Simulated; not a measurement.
# Mn2Cr4O8, a composed functional: a self-consistent calculation at fixed positions

Program: an electronic-structure code (development build), plane waves with its own PAW datasets. The cell matches entry 9012051 of the Crystallography Open Database, at 0.969 times its volume per atom.

## Input

Lengths are in Å, energies in eV and positions fractional. Keys for the starting density, mixing and convergence are left out.

```yaml
crystal:
  lattice:
    - [0.0, 4.17446953, 4.17446953]
    - [4.17446953, 0.0, 4.17446953]
    - [4.17446953, 4.17446953, 0.0]
  atoms:
    - { symbol: Mn, position: [0.0, 0.0, 0.0] }
    - { symbol: Mn, position: [0.25, 0.25, 0.25] }
    - { symbol: Cr, position: [0.625, 0.625, 0.625] }
    - { symbol: Cr, position: [0.125, 0.625, 0.625] }
    - { symbol: Cr, position: [0.625, 0.625, 0.125] }
    - { symbol: Cr, position: [0.625, 0.125, 0.625] }
    - { symbol: O, position: [0.389, 0.389, 0.389] }
    - { symbol: O, position: [0.417, 0.861, 0.861] }
    - { symbol: O, position: [0.389, 0.389, 0.833] }
    - { symbol: O, position: [0.861, 0.417, 0.861] }
    - { symbol: O, position: [0.833, 0.389, 0.389] }
    - { symbol: O, position: [0.861, 0.861, 0.861] }
    - { symbol: O, position: [0.389, 0.833, 0.389] }
    - { symbol: O, position: [0.861, 0.861, 0.417] }
kpoints:
  mp_grid: { grid: [4, 4, 4], shift: [0.0, 0.0, 0.0] }
magnetization:
  spin_polarized: false
scf:
  occupations: { method: fermi_dirac, width: 0.0406 }
  lower_state_search: "off"
hamiltonian:
  pseudopotentials: { kind: paw }
  xc: { exchange: rpbe, correlation: vwn5 }
basis:
  ecutwfc: 420
```

## Result

- Free energy: -26106.9903 eV per cell, -1864.7850 eV per atom (its zero depends on the PAW datasets)
- Energy extrapolated to zero smearing: -26106.9263 eV per cell
- Valence electrons: 134
- k-points at the start of the run: 8
- Spin: not polarised

Electrons near each atom are the smooth valence density's integral over a sphere (radii in Å: Mn 1.40, Cr 1.40, O 0.95). The spheres may overlap, only waves up to 11 Å⁻¹ are summed, and the values aren't ionic charges.

| Atom | Electrons |
|---|---|
| Mn 1 | 14.60 |
| Mn 2 | 14.60 |
| Cr 3 | 14.25 |
| Cr 4 | 14.25 |
| Cr 5 | 14.25 |
| Cr 6 | 14.25 |
| O 7 | 5.79 |
| O 8 | 5.79 |
| O 9 | 5.79 |
| O 10 | 5.79 |
| O 11 | 5.79 |
| O 12 | 5.79 |
| O 13 | 5.79 |
| O 14 | 5.79 |

Long-wave Fourier components of the smooth valence density, as its integral over the cell times exp(-iG·r), in electrons:

| h k l | d, Å | Re | Im |
|---|---|---|---|
| 0 0 1 | 4.820 | -7.80 | 7.80 |
| 0 1 0 | 4.820 | -7.80 | 7.80 |
| 1 0 0 | 4.820 | -7.80 | 7.80 |
| 1 1 1 | 4.820 | -7.80 | -7.80 |
| 0 1 -1 | 2.952 | 21.7 | 0.00 |
| 1 0 -1 | 2.952 | 21.7 | 0.00 |
| 1 1 2 | 2.952 | 21.7 | 0.00 |
| 1 2 1 | 2.952 | 21.7 | 0.00 |
| 1 -1 0 | 2.952 | 21.7 | 0.00 |
| 2 1 1 | 2.952 | 21.7 | 0.00 |
| 0 1 2 | 2.517 | 20.0 | 20.0 |
| 0 2 1 | 2.517 | 20.0 | 20.0 |
| 1 0 2 | 2.517 | 20.0 | 20.0 |
| 1 2 2 | 2.517 | 20.0 | -20.0 |

This state isn't known to be the ground state.
